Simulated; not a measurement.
# In4N4O2, r2SCAN: a self-consistent calculation at fixed positions

Program: an electronic-structure code (development build), plane waves with its own PAW datasets. The cell is a known structure type with other elements put in, then strained and with its atoms displaced. It was generated, and needn't be a real material.

## Input

Lengths are in Å, energies in eV and positions fractional. Keys for the starting density, mixing and convergence are left out.

```yaml
crystal:
  lattice:
    - [5.028846, 3.045286, 0.138869]
    - [5.115242, -3.185242, 0.122135]
    - [-0.143093, -0.014861, -5.465771]
  atoms:
    - { symbol: In, position: [0.315991, 0.025049, 0.645473] }
    - { symbol: In, position: [0.688864, 0.972226, 0.147329] }
    - { symbol: In, position: [0.979888, 0.681593, 0.642408] }
    - { symbol: In, position: [0.025851, 0.320107, 0.139871] }
    - { symbol: "N", position: [0.341834, 0.048197, 0.304547] }
    - { symbol: "N", position: [0.663496, 0.942923, 0.803124] }
    - { symbol: "N", position: [0.94467, 0.664745, 0.290546] }
    - { symbol: "N", position: [0.055141, 0.337825, 0.809383] }
    - { symbol: O, position: [0.261245, 0.737373, 0.76345] }
    - { symbol: O, position: [0.738794, 0.264672, 0.276715] }
kpoints:
  mp_grid: { grid: [4, 4, 4], shift: [0.5, 0.5, 0.5] }
magnetization:
  spin_polarized: false
scf:
  occupations: { method: fermi_dirac }
  lower_state_search: "off"
hamiltonian:
  pseudopotentials: { kind: paw }
  xc: r2scan
basis:
  ecutwfc: 500
```

## Result

- Free energy: -25111.3376 eV per cell, -2511.1338 eV per atom (its zero depends on the PAW datasets)
- Energy extrapolated to zero smearing: -25111.1500 eV per cell
- Valence electrons: 84
- k-points at the start of the run: 32
- Spin: not polarised

Electrons near each atom are the smooth valence density's integral over a sphere (radii in Å: In 1.40, N 1.02, O 0.95). The spheres may overlap, only waves up to 11 Å⁻¹ are summed, and the values aren't ionic charges.

| Atom | Electrons |
|---|---|
| In 1 | 12.21 |
| In 2 | 12.27 |
| In 3 | 12.20 |
| In 4 | 12.27 |
| N 5 | 4.90 |
| N 6 | 4.95 |
| N 7 | 4.95 |
| N 8 | 4.94 |
| O 9 | 5.65 |
| O 10 | 5.59 |

Long-wave Fourier components of the smooth valence density, as its integral over the cell times exp(-iG·r), in electrons:

| h k l | d, Å | Re | Im |
|---|---|---|---|
| 0 0 1 | 5.460 | 0.04 | -0.05 |
| 0 1 0 | 5.373 | 14.7 | 0.53 |
| 1 0 0 | 5.241 | 15.3 | -0.15 |
| 1 1 0 | 5.065 | -24.9 | 0.23 |
| 0 1 -1 | 3.873 | 15.7 | -8.45 |
| 1 0 -1 | 3.844 | -16.5 | 8.53 |
| 1 1 -1 | 3.814 | -1.25 | -0.39 |
| 0 1 1 | 3.788 | -16.5 | -8.28 |
| 1 0 1 | 3.721 | 17.8 | 8.17 |
| 1 1 1 | 3.621 | -0.64 | 0.10 |
| 1 -1 0 | 3.114 | -20.1 | 0.14 |
| 1 2 0 | 3.004 | -26.5 | -0.01 |
| 2 1 0 | 2.935 | -26.1 | 0.61 |
| 0 0 2 | 2.730 | -24.7 | -17.1 |

This state isn't known to be the ground state.
